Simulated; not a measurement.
# CeNi, r2SCAN0: a self-consistent calculation at fixed positions

Program: an electronic-structure code (development build), plane waves with its own PAW datasets. The cell is a known structure type with other elements put in, at an estimated volume. It was generated, and needn't be a real material.

## Input

Lengths are in Å, energies in eV and positions fractional. Keys for the starting density, mixing and convergence are left out.

```yaml
crystal:
  lattice:
    - [3.39870439, 0.0, 0.0]
    - [0.0, 3.39870439, 0.0]
    - [0.0, 0.0, 3.39870439]
  atoms:
    - { symbol: Ce, position: [0.0, 0.0, 0.0], spin: 1.0 }
    - { symbol: Ni, position: [0.5, 0.5, 0.5], spin: -2.0 }
kpoints:
  mp_grid: { grid: [5, 5, 5], shift: [0, 0, 0] }
magnetization:
  spin_polarized: true
scf:
  occupations: { method: cold, width: 0.0104 }
hamiltonian:
  pseudopotentials: { kind: paw }
  xc: r2scan0
basis:
  ecutwfc: 500
```

## Result

- Free energy: -12431.4026 eV per cell, -6215.7013 eV per atom (its zero depends on the PAW datasets)
- Energy extrapolated to zero smearing: -12431.4026 eV per cell
- Valence electrons: 30
- k-points at the start of the run: 10
- Spin: collinear
- Total spin moment of the cell: about 0.8 μB

Electrons near each atom are the smooth valence density's integral over a sphere (radii in Å: Ce 1.40, Ni 1.38). The spheres may overlap, only waves up to 11 Å⁻¹ are summed, and the values aren't ionic charges. The spin moments are the program's own, from other spheres that don't overlap.

| Atom | Electrons | Spin moment, μB |
|---|---|---|
| Ce 1 | 9.40 | 1.17 |
| Ni 2 | 17.65 | -0.81 |

Long-wave Fourier components of the smooth valence density, as the integral over the cell of the density times exp(-iG·r), in electrons:

| h k l | d, Å | Re | Im |
|---|---|---|---|
| 0 0 1 | 3.399 | -8.93 | 0.00 |
| 0 1 0 | 3.399 | -8.93 | 0.00 |
| 1 0 0 | 3.399 | -8.91 | 0.00 |
| 0 1 1 | 2.403 | 14.8 | 0.00 |
| 0 1 -1 | 2.403 | 14.9 | 0.00 |
| 1 0 1 | 2.403 | 14.9 | 0.00 |
| 1 0 -1 | 2.403 | 14.8 | 0.00 |
| 1 1 0 | 2.403 | 14.9 | 0.00 |
| 1 -1 0 | 2.403 | 14.9 | 0.00 |
| 1 1 1 | 1.962 | -8.81 | 0.00 |
| 1 1 -1 | 1.962 | -8.82 | 0.00 |
| 1 -1 1 | 1.962 | -8.83 | 0.00 |
| 1 -1 -1 | 1.962 | -8.79 | 0.00 |
| 0 0 2 | 1.699 | 9.62 | 0.00 |

This state isn't known to be the ground state. A hybrid can settle in a wrong state on a partly filled d or f shell, so these values are doubtful.
